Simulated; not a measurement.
# Au4Bi8, a composed functional: a self-consistent calculation at fixed positions

Program: an electronic-structure code (development build), plane waves with its own PAW datasets. The cell is a known structure type with other elements put in, at an estimated volume, with no exact symmetry. It was generated, and needn't be a real material.

## Input

Lengths are in Å, energies in eV and positions fractional. Keys for the starting density, mixing and convergence are left out.

```yaml
crystal:
  lattice:
    - [7.07673315, 0.11932326, 0.05018265]
    - [0.11932326, 7.02422408, -0.04336814]
    - [0.05018265, -0.04336814, 7.00479821]
  atoms:
    - { symbol: Au, position: [0.991253, 0.01144, 0.990986] }
    - { symbol: Au, position: [0.5085, 0.011097, 0.503489] }
    - { symbol: Au, position: [0.508335, 0.487337, 0.01254] }
    - { symbol: Au, position: [0.996001, 0.506532, 0.499741] }
    - { symbol: Bi, position: [0.385936, 0.37484, 0.36456] }
    - { symbol: Bi, position: [0.098937, 0.621193, 0.877499] }
    - { symbol: Bi, position: [0.871526, 0.122496, 0.618946] }
    - { symbol: Bi, position: [0.621832, 0.887434, 0.117652] }
    - { symbol: Bi, position: [0.61804, 0.632435, 0.622807] }
    - { symbol: Bi, position: [0.883627, 0.362297, 0.133758] }
    - { symbol: Bi, position: [0.136577, 0.878907, 0.368699] }
    - { symbol: Bi, position: [0.368026, 0.133584, 0.881139] }
kpoints:
  mp_grid: { grid: [3, 3, 3], shift: [0.5, 0.5, 0.5] }
magnetization:
  spin_polarized: false
scf:
  occupations: { method: fermi_dirac, width: 0.0747 }
  lower_state_search: "off"
hamiltonian:
  pseudopotentials: { kind: paw }
  xc: { exchange: r2scan, correlation: pbesol }
basis:
  ecutwfc: 500
```

## Result

- Free energy: -152115.6746 eV per cell, -12676.3062 eV per atom (its zero depends on the PAW datasets)
- Energy extrapolated to zero smearing: -152115.5870 eV per cell
- Valence electrons: 196
- k-points at the start of the run: 14
- Spin: not polarised

Electrons near each atom are the smooth valence density's integral over a sphere (radii in Å: Au 1.40, Bi 1.40). The spheres may overlap, only waves up to 11 Å⁻¹ are summed, and the values aren't ionic charges.

| Atom | Electrons |
|---|---|
| Au 1 | 17.91 |
| Au 2 | 17.89 |
| Au 3 | 17.85 |
| Au 4 | 17.85 |
| Bi 5 | 12.81 |
| Bi 6 | 12.78 |
| Bi 7 | 12.80 |
| Bi 8 | 12.79 |
| Bi 9 | 12.77 |
| Bi 10 | 12.83 |
| Bi 11 | 12.77 |
| Bi 12 | 12.81 |

Long-wave Fourier components of the smooth valence density, as its integral over the cell times exp(-iG·r), in electrons:

| h k l | d, Å | Re | Im |
|---|---|---|---|
| 1 0 0 | 7.073 | 0.21 | 3.54 |
| 0 1 0 | 7.021 | 1.51 | -4.93 |
| 0 0 1 | 7.004 | 0.83 | -2.02 |
| 1 1 0 | 5.070 | -1.04 | 2.24 |
| 1 0 1 | 5.013 | -0.18 | 2.35 |
| 0 1 -1 | 4.990 | 2.37 | -4.86 |
| 1 0 -1 | 4.941 | 3.05 | -3.02 |
| 0 1 1 | 4.927 | -1.56 | -1.26 |
| 1 -1 0 | 4.900 | -0.72 | -1.20 |
| 1 1 1 | 4.109 | 26.1 | -3.25 |
| 1 1 -1 | 4.104 | 27.0 | 3.34 |
| 1 -1 1 | 4.051 | 29.6 | 1.29 |
| 1 -1 -1 | 3.980 | 29.6 | -0.68 |
| 2 0 0 | 3.537 | 56.9 | -0.24 |

This state isn't known to be the ground state.
